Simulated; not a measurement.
# AgRu, PBE: a self-consistent calculation at fixed positions

Program: an electronic-structure code (development build), plane waves with its own PAW datasets. The cell is a known structure type with other elements put in, at an estimated volume. It was generated, and needn't be a real material.

## Input

Lengths are in Å, energies in eV and positions fractional. Keys for the starting density, mixing and convergence are left out.

```yaml
crystal:
  lattice:
    - [0.0, 2.381134, 2.381134]
    - [2.381134, 0.0, 2.381134]
    - [2.381134, 2.381134, 0.0]
  atoms:
    - { symbol: Ag, position: [0.0, 0.0, 0.0] }
    - { symbol: Ru, position: [0.5, 0.5, 0.5] }
kpoints:
  mp_grid: { grid: [7, 7, 7], shift: [0.0, 0.0, 0.0] }
magnetization:
  spin_polarized: false
scf:
  occupations: { method: fermi_dirac }
  lower_state_search: "off"
hamiltonian:
  pseudopotentials: { kind: paw }
  xc: pbe
basis:
  ecutwfc: 420
```

## Result

- Free energy: -13464.1359 eV per cell, -6732.0679 eV per atom (its zero depends on the PAW datasets)
- Energy extrapolated to zero smearing: -13464.0713 eV per cell
- Valence electrons: 35
- k-points at the start of the run: 20
- Spin: not polarised

Electrons near each atom are the smooth valence density's integral over a sphere (radii in Å: Ag 1.40, Ru 1.40). The spheres may overlap, only waves up to 11 Å⁻¹ are summed, and the values aren't ionic charges.

| Atom | Electrons |
|---|---|
| Ag 1 | 19.06 |
| Ru 2 | 15.73 |

Long-wave Fourier components of the smooth valence density, as its integral over the cell times exp(-iG·r), in electrons:

| h k l | d, Å | Re | Im |
|---|---|---|---|
| 0 0 1 | 2.749 | 2.83 | 0.00 |
| 0 1 0 | 2.749 | 2.83 | 0.00 |
| 1 0 0 | 2.749 | 2.83 | 0.00 |
| 1 1 1 | 2.749 | 2.83 | 0.00 |
| 0 1 1 | 2.381 | 17.7 | 0.00 |
| 1 0 1 | 2.381 | 17.7 | 0.00 |
| 1 1 0 | 2.381 | 17.7 | 0.00 |
| 0 1 -1 | 1.684 | 10.5 | 0.00 |
| 1 0 -1 | 1.684 | 10.5 | 0.00 |
| 1 1 2 | 1.684 | 10.5 | 0.00 |
| 1 2 1 | 1.684 | 10.5 | 0.00 |
| 1 -1 0 | 1.684 | 10.5 | 0.00 |
| 2 1 1 | 1.684 | 10.5 | 0.00 |
| 0 1 2 | 1.436 | 1.78 | 0.00 |

This state isn't known to be the ground state.
